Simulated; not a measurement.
# VSe5AgBi2, PBE: a self-consistent calculation at fixed positions

Program: an electronic-structure code (development build), plane waves with its own PAW datasets. The cell is a crystal's, with a point defect. It was generated, and needn't be a real material.

## Input

Lengths are in Å, energies in eV and positions fractional. Keys for the starting density, mixing and convergence are left out.

```yaml
crystal:
  lattice:
    - [6.402191, -0.095578, -0.202764]
    - [3.284162, -5.711199, -0.115657]
    - [2.253913, -0.047772, -6.802317]
  atoms:
    - { symbol: V, position: [0.332586, 0.350055, 0.997275] }
    - { symbol: Se, position: [0.946471, 0.651013, 0.274842] }
    - { symbol: Ag, position: [0.661313, 0.684217, 0.006621] }
    - { symbol: Se, position: [0.734652, 0.031321, 0.739781] }
    - { symbol: Se, position: [0.236036, 0.049473, 0.240247] }
    - { symbol: Bi, position: [0.064518, 0.991935, 0.834202] }
    - { symbol: Bi, position: [0.925518, 0.017479, 0.183673] }
    - { symbol: Se, position: [0.555092, 0.323526, 0.249148] }
    - { symbol: Se, position: [0.098009, 0.325762, 0.738303] }
kpoints:
  mp_grid: { grid: [4, 3, 3], shift: [0.0, 0.5, 0.5] }
magnetization:
  spin_polarized: false
scf:
  occupations: { method: fermi_dirac }
  lower_state_search: "off"
hamiltonian:
  pseudopotentials: { kind: paw }
  xc: pbe
basis:
  ecutwfc: 420
```

## Result

- Free energy: -62632.3072 eV per cell, -6959.1452 eV per atom (its zero depends on the PAW datasets)
- Energy extrapolated to zero smearing: -62632.1428 eV per cell
- Valence electrons: 142
- k-points at the start of the run: 19
- Spin: not polarised

Electrons near each atom are the smooth valence density's integral over a sphere (radii in Å: V 1.40, Se 1.40, Ag 1.40, Bi 1.40). The spheres may overlap, only waves up to 11 Å⁻¹ are summed, and the values aren't ionic charges.

| Atom | Electrons |
|---|---|
| V 1 | 11.83 |
| Se 2 | 15.16 |
| Ag 3 | 17.90 |
| Se 4 | 15.20 |
| Se 5 | 15.26 |
| Bi 6 | 13.54 |
| Bi 7 | 13.88 |
| Se 8 | 15.47 |
| Se 9 | 15.20 |

Long-wave Fourier components of the smooth valence density, as its integral over the cell times exp(-iG·r), in electrons:

| h k l | d, Å | Re | Im |
|---|---|---|---|
| 0 0 1 | 6.728 | 37.3 | -15.6 |
| 0 1 0 | 5.662 | 17.1 | -15.2 |
| 1 1 0 | 5.369 | -7.13 | 7.88 |
| 1 0 0 | 5.252 | 18.4 | 6.37 |
| 1 1 1 | 5.021 | 1.69 | -13.1 |
| 1 0 1 | 4.914 | -7.99 | 11.2 |
| 0 1 1 | 4.340 | 7.25 | 12.3 |
| 0 1 -1 | 4.324 | -9.01 | -2.79 |
| 1 1 -1 | 3.679 | -3.99 | 0.29 |
| 1 0 -1 | 3.645 | -5.33 | -5.63 |
| 0 0 2 | 3.364 | -44.9 | -0.96 |
| 1 1 2 | 3.355 | -7.51 | -12.7 |
| 1 0 2 | 3.319 | -24.2 | 5.68 |
| 1 2 0 | 3.236 | 39.0 | -14.4 |

This state isn't known to be the ground state.
